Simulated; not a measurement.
# Cl6Ru2, PBEsol: a self-consistent calculation at fixed positions

Program: an electronic-structure code (development build), plane waves with its own PAW datasets. The cell is disordered. It was generated, and needn't be a real material.

## Input

Lengths are in Å, energies in eV and positions fractional. Keys for the starting density, mixing and convergence are left out.

```yaml
crystal:
  lattice:
    - [5.351122, -1.362634, -0.444223]
    - [0.882578, 5.860786, -0.89861]
    - [-0.997178, 0.018767, 6.562089]
  atoms:
    - { symbol: Cl, position: [0.537901, 0.492204, 0.058396] }
    - { symbol: Cl, position: [0.060637, 0.651434, 0.891392] }
    - { symbol: Cl, position: [0.646591, 0.079079, 0.347976] }
    - { symbol: Cl, position: [0.713233, 0.871944, 0.920728] }
    - { symbol: Cl, position: [0.196236, 0.79868, 0.406127] }
    - { symbol: Cl, position: [0.332986, 0.03171, 0.94821] }
    - { symbol: Ru, position: [0.191569, 0.2883, 0.619305] }
    - { symbol: Ru, position: [0.032791, 0.312885, 0.146621] }
kpoints:
  mp_grid: { grid: [4, 3, 3], shift: [0.0, 0.0, 0.0] }
magnetization:
  spin_polarized: false
scf:
  occupations: { method: fermi_dirac }
  lower_state_search: "off"
hamiltonian:
  pseudopotentials: { kind: paw }
  xc: pbesol
basis:
  ecutwfc: 420
```

## Result

- Free energy: -17988.4852 eV per cell, -2248.5607 eV per atom (its zero depends on the PAW datasets)
- Energy extrapolated to zero smearing: -17988.1923 eV per cell
- Valence electrons: 74
- k-points at the start of the run: 19
- Spin: not polarised

Electrons near each atom are the smooth valence density's integral over a sphere (radii in Å: Cl 1.28, Ru 1.40). The spheres may overlap, only waves up to 11 Å⁻¹ are summed, and the values aren't ionic charges.

| Atom | Electrons |
|---|---|
| Cl 1 | 6.00 |
| Cl 2 | 6.02 |
| Cl 3 | 5.98 |
| Cl 4 | 6.02 |
| Cl 5 | 5.99 |
| Cl 6 | 6.04 |
| Ru 7 | 14.31 |
| Ru 8 | 14.32 |

Long-wave Fourier components of the smooth valence density, as the integral over the cell of the density times exp(-iG·r), in electrons:

| h k l | d, Å | Re | Im |
|---|---|---|---|
| 0 0 1 | 6.346 | 10.6 | -3.59 |
| 0 1 0 | 5.860 | -1.10 | -15.6 |
| 1 0 0 | 5.352 | 11.9 | -16.0 |
| 0 1 -1 | 4.790 | 0.36 | 4.02 |
| 1 0 -1 | 4.694 | -7.27 | 10.2 |
| 1 -1 0 | 4.234 | 0.94 | 13.3 |
| 0 1 1 | 3.943 | -7.48 | 4.49 |
| 1 1 0 | 3.720 | -16.9 | -3.74 |
| 1 1 -1 | 3.717 | 3.91 | 3.59 |
| 1 0 1 | 3.674 | 6.56 | 5.77 |
| 1 -1 -1 | 3.613 | -5.73 | -10.3 |
| 1 -1 1 | 3.438 | 3.74 | 8.91 |
| 0 0 2 | 3.173 | 6.58 | -6.25 |
| 1 0 -2 | 3.079 | 4.86 | 7.33 |

This state isn't known to be the ground state.
